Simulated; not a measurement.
# H2Ge2Sr2Cu2, LDA with spin-orbit coupling: a self-consistent calculation at fixed positions

Program: an electronic-structure code (development build), plane waves with its own PAW datasets. The cell is a known structure type with other elements put in, at an estimated volume. It was generated, and needn't be a real material.

## Input

Lengths are in Å, energies in eV and positions fractional. Keys for the starting density, mixing and convergence are left out.

```yaml
crystal:
  lattice:
    - [0.0, 7.171732, 0.0]
    - [-2.070301, 3.585866, 4.891234]
    - [2.070301, 3.585866, 4.891234]
  atoms:
    - { symbol: H, position: [0.2133, 0.4533, 0.4534] }
    - { symbol: H, position: [0.7133, 0.9533, 0.9534] }
    - { symbol: Ge, position: [0.11575, 0.21765, 0.21755] }
    - { symbol: Ge, position: [0.61575, 0.71765, 0.71755] }
    - { symbol: Sr, position: [0.0, 0.0, 0.0] }
    - { symbol: Sr, position: [0.5, 0.5, 0.5] }
    - { symbol: Cu, position: [0.3883, 0.2783, 0.2784], spin: 1, spin_axis: [0.32306, 0.55955, 0.76324] }
    - { symbol: Cu, position: [0.8883, 0.7783, 0.7784], spin: 1, spin_axis: [0.32306, 0.55955, 0.76324] }
kpoints:
  mp_grid: { grid: [3, 5, 5], shift: [0.0, 0.5, 0.5] }
magnetization:
  noncollinear: true
  spin_orbit: true
scf:
  occupations: { method: fermi_dirac }
hamiltonian:
  pseudopotentials: { kind: paw_fr }
  xc: lda
basis:
  ecutwfc: 420
```

## Result

- Free energy: -28467.1375 eV per cell, -3558.3922 eV per atom (its zero depends on the PAW datasets)
- Energy extrapolated to zero smearing: -28467.0515 eV per cell
- Valence electrons: 88
- k-points at the start of the run: 75
- Spin: spinor wavefunctions, with every site's spin moment under 0.01 μB

Electrons near each atom are the smooth valence density's integral over a sphere (radii in Å: H 0.66, Ge 1.40, Sr 1.40, Cu 1.40). The spheres may overlap, only waves up to 11 Å⁻¹ are summed, and the values aren't ionic charges.

| Atom | Electrons |
|---|---|
| H 1 | 0.63 |
| H 2 | 0.63 |
| Ge 3 | 12.94 |
| Ge 4 | 12.94 |
| Sr 5 | 8.14 |
| Sr 6 | 8.14 |
| Cu 7 | 18.68 |
| Cu 8 | 18.68 |

Long-wave Fourier components of the smooth valence density, as its integral over the cell times exp(-iG·r), in electrons:

| h k l | d, Å | Re | Im |
|---|---|---|---|
| 0 1 1 | 4.891 | -38.2 | 3.35 |
| 1 0 1 | 3.586 | -15.9 | 10.1 |
| 1 1 0 | 3.586 | -15.9 | 10.1 |
| 2 1 1 | 3.586 | -15.9 | -10.1 |
| 1 0 -1 | 2.892 | 46.1 | -5.57 |
| 1 -1 0 | 2.892 | 46.1 | -5.58 |
| 1 1 2 | 2.892 | 14.5 | -8.76 |
| 1 2 1 | 2.892 | 14.5 | -8.76 |
| 2 0 0 | 2.892 | 14.5 | 8.77 |
| 2 2 2 | 2.892 | 46.1 | 5.57 |
| 0 2 2 | 2.446 | 38.6 | -3.60 |
| 0 1 -1 | 2.070 | 44.1 | 0.01 |
| 3 1 2 | 2.070 | 44.1 | 0.00 |
| 3 2 1 | 2.070 | 44.1 | 0.01 |

This state isn't known to be the ground state.
